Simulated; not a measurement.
# P2Tl2O8, r2SCAN: a self-consistent calculation at fixed positions

Program: an electronic-structure code (development build), plane waves with its own PAW datasets. The cell matches entry 2310637 of the Crystallography Open Database, at 1.006 times its volume per atom.

## Input

Lengths are in Å, energies in eV and positions fractional. Keys for the starting density, mixing and convergence are left out.

```yaml
crystal:
  lattice:
    - [2.70285206, 4.01294624, 0.0]
    - [2.70285206, -4.01294624, 0.0]
    - [0.0, 0.0, -7.08502944]
  atoms:
    - { symbol: P, position: [0.358, 0.642, 0.75] }
    - { symbol: P, position: [0.642, 0.358, 0.25] }
    - { symbol: Tl, position: [0.0, 0.0, 0.0] }
    - { symbol: Tl, position: [0.0, 0.0, 0.5] }
    - { symbol: O, position: [0.706, 0.766, 0.75] }
    - { symbol: O, position: [0.294, 0.234, 0.25] }
    - { symbol: O, position: [0.766, 0.706, 0.25] }
    - { symbol: O, position: [0.234, 0.294, 0.75] }
    - { symbol: O, position: [0.246, 0.754, 0.93] }
    - { symbol: O, position: [0.754, 0.246, 0.43] }
    - { symbol: O, position: [0.754, 0.246, 0.07] }
    - { symbol: O, position: [0.246, 0.754, 0.57] }
kpoints:
  mp_grid: { grid: [4, 4, 3], shift: [0.0, 0.0, 0.0] }
magnetization:
  spin_polarized: false
scf:
  occupations: { method: methfessel_paxton, width: 0.1481 }
  lower_state_search: "off"
hamiltonian:
  pseudopotentials: { kind: paw }
  xc: r2scan
basis:
  ecutwfc: 500
```

## Result

- Free energy: -28983.9850 eV per cell, -2415.3321 eV per atom (its zero depends on the PAW datasets)
- Energy extrapolated to zero smearing: -28983.9850 eV per cell
- Valence electrons: 84
- k-points at the start of the run: 14
- Spin: not polarised

Electrons near each atom are the smooth valence density's integral over a sphere (radii in Å: P 1.39, Tl 1.40, O 0.95). The spheres may overlap, only waves up to 11 Å⁻¹ are summed, and the values aren't ionic charges.

| Atom | Electrons |
|---|---|
| P 1 | 9.27 |
| P 2 | 9.27 |
| Tl 3 | 11.37 |
| Tl 4 | 11.37 |
| O 5 | 5.91 |
| O 6 | 5.91 |
| O 7 | 5.91 |
| O 8 | 5.91 |
| O 9 | 5.93 |
| O 10 | 5.93 |
| O 11 | 5.93 |
| O 12 | 5.93 |

Long-wave Fourier components of the smooth valence density, as its integral over the cell times exp(-iG·r), in electrons:

| h k l | d, Å | Re | Im |
|---|---|---|---|
| 0 1 0 | 4.484 | 13.8 | 0.00 |
| 1 0 0 | 4.484 | 13.8 | 0.00 |
| 1 -1 0 | 4.013 | 14.6 | 0.00 |
| 0 1 1 | 3.789 | -12.4 | 0.00 |
| 0 1 -1 | 3.789 | 12.4 | 0.00 |
| 1 0 1 | 3.789 | 12.4 | 0.00 |
| 1 0 -1 | 3.789 | -12.4 | 0.00 |
| 0 0 2 | 3.542 | 4.67 | 0.00 |
| 1 -1 1 | 3.492 | -10.5 | 0.00 |
| 1 -1 -1 | 3.492 | 10.5 | 0.00 |
| 0 1 2 | 2.780 | 16.0 | 0.00 |
| 0 1 -2 | 2.780 | 16.0 | 0.00 |
| 1 0 2 | 2.780 | 16.0 | 0.00 |
| 1 0 -2 | 2.780 | 16.0 | 0.00 |

This state isn't known to be the ground state.
